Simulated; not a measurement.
# PbGeS4Li2, a composed functional: a self-consistent calculation at fixed positions

Program: an electronic-structure code (development build), plane waves with its own PAW datasets. The cell matches entry 4002652 of the Crystallography Open Database, at 1.022 times its volume per atom.

## Input

Lengths are in Å, energies in eV and positions fractional. Keys for the starting density, mixing and convergence are left out.

```yaml
crystal:
  lattice:
    - [-3.285253, 3.285253, 3.908769]
    - [3.285253, -3.285253, 3.908769]
    - [3.285253, 3.285253, -3.908769]
  atoms:
    - { symbol: Pb, position: [0.0, 0.0, 0.0] }
    - { symbol: Ge, position: [0.5, 0.5, 0.0] }
    - { symbol: S, position: [0.4654, 0.4654, 0.606] }
    - { symbol: S, position: [0.5346, 0.1406, 0.0] }
    - { symbol: S, position: [0.8594, 0.8594, 0.394] }
    - { symbol: S, position: [0.1406, 0.5346, 0.0] }
    - { symbol: Li, position: [0.75, 0.25, 0.5] }
    - { symbol: Li, position: [0.25, 0.75, 0.5] }
kpoints:
  mp_grid: { grid: [4, 4, 4], shift: [0.0, 0.0, 0.0] }
magnetization:
  spin_polarized: false
scf:
  occupations: { method: fermi_dirac, width: 0.1394 }
  lower_state_search: "off"
hamiltonian:
  pseudopotentials: { kind: paw }
  xc: { exchange: { pbe: 0.35, rpbe: 0.65 }, correlation: pbe }
basis:
  ecutwfc: 420
```

## Result

- Free energy: -20249.1927 eV per cell, -2531.1491 eV per atom (its zero depends on the PAW datasets)
- Energy extrapolated to zero smearing: -20249.1925 eV per cell
- Valence electrons: 58
- k-points at the start of the run: 13
- Spin: not polarised

Electrons near each atom are the smooth valence density's integral over a sphere (radii in Å: Pb 1.40, Ge 1.40, S 1.32, Li 1.40). The spheres may overlap, only waves up to 11 Å⁻¹ are summed, and the values aren't ionic charges.

| Atom | Electrons |
|---|---|
| Pb 1 | 11.74 |
| Ge 2 | 13.37 |
| S 3 | 5.37 |
| S 4 | 5.37 |
| S 5 | 5.37 |
| S 6 | 5.37 |
| Li 7 | 2.79 |
| Li 8 | 2.79 |

Long-wave Fourier components of the smooth valence density, as its integral over the cell times exp(-iG·r), in electrons:

| h k l | d, Å | Re | Im |
|---|---|---|---|
| 0 1 0 | 5.030 | -4.24 | 0.00 |
| 0 1 -1 | 5.030 | -4.24 | 0.00 |
| 1 0 0 | 5.030 | -4.24 | 0.00 |
| 1 0 -1 | 5.030 | -4.24 | 0.00 |
| 1 -1 0 | 4.646 | 19.1 | 0.00 |
| 0 0 1 | 4.646 | 19.1 | 0.00 |
| 1 1 -1 | 3.909 | 9.01 | 0.00 |
| 1 -1 1 | 3.285 | 12.3 | 0.00 |
| 1 -1 -1 | 3.285 | 12.3 | 0.00 |
| 0 2 -1 | 2.991 | 20.2 | -8.49 |
| 1 1 0 | 2.991 | 20.2 | 8.49 |
| 1 1 -2 | 2.991 | 20.2 | 8.49 |
| 2 0 -1 | 2.991 | 20.2 | -8.49 |
| 0 1 1 | 2.751 | -1.08 | -4.60 |

This state isn't known to be the ground state.
